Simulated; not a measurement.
# Bi2Se2Te, PBE with spin-orbit coupling: a self-consistent calculation at fixed positions

Program: an electronic-structure code (development build), plane waves with its own PAW datasets. The cell is strained, with displaced atoms. It was generated, and needn't be a real material.

## Input

Lengths are in Å, energies in eV and positions fractional. Keys for the starting density, mixing and convergence are left out.

```yaml
crystal:
  lattice:
    - [4.244728, 0.064765, -0.050872]
    - [-2.066276, 3.63462, -0.023938]
    - [-2.221786, 1.057576, 9.875556]
  atoms:
    - { symbol: Bi, position: [0.371212, 0.562793, 0.20285] }
    - { symbol: Bi, position: [0.572548, 0.421761, 0.80234] }
    - { symbol: Se, position: [0.167114, 0.784423, 0.611024] }
    - { symbol: Se, position: [0.776088, 0.195271, 0.358032] }
    - { symbol: Te, position: [0.015173, 0.982982, 0.008508] }
kpoints:
  mp_grid: { grid: [5, 5, 2], shift: [0.5, 0.0, 0.5] }
magnetization:
  noncollinear: true
  spin_orbit: true
scf:
  occupations: { method: fermi_dirac }
hamiltonian:
  pseudopotentials: { kind: paw_fr }
  xc: pbe
basis:
  ecutwfc: 420
```

## Result

- Free energy: -42798.5608 eV per cell, -8559.7122 eV per atom (its zero depends on the PAW datasets)
- Energy extrapolated to zero smearing: -42798.5526 eV per cell
- Valence electrons: 78
- k-points at the start of the run: 25
- Spin: spinor wavefunctions, with every site's spin moment under 0.01 μB

Electrons near each atom are the smooth valence density's integral over a sphere (radii in Å: Bi 1.40, Se 1.40, Te 1.40). The spheres may overlap, only waves up to 11 Å⁻¹ are summed, and the values aren't ionic charges.

| Atom | Electrons |
|---|---|
| Bi 1 | 12.76 |
| Bi 2 | 12.69 |
| Se 3 | 14.73 |
| Se 4 | 14.85 |
| Te 5 | 14.17 |

Long-wave Fourier components of the smooth valence density, as its integral over the cell times exp(-iG·r), in electrons:

| h k l | d, Å | Re | Im |
|---|---|---|---|
| 0 0 1 | 9.862 | 2.17 | -3.01 |
| 0 0 2 | 4.931 | -6.21 | -0.93 |
| 1 0 0 | 3.676 | 3.92 | -2.25 |
| 0 1 0 | 3.649 | 0.56 | 0.74 |
| 1 0 -1 | 3.637 | -5.28 | -1.13 |
| 1 -1 -1 | 3.601 | 1.62 | -3.40 |
| 0 1 1 | 3.536 | -7.68 | -2.69 |
| 1 -1 0 | 3.515 | -0.27 | -3.23 |
| 0 1 -1 | 3.319 | 9.58 | 0.49 |
| 0 0 3 | 3.287 | 12.2 | 3.90 |
| 1 0 1 | 3.280 | 5.95 | -1.00 |
| 1 -1 -2 | 3.264 | 8.48 | -4.50 |
| 1 0 -2 | 3.199 | 47.5 | 3.24 |
| 1 -1 1 | 3.081 | 46.4 | 3.90 |

This state isn't known to be the ground state.
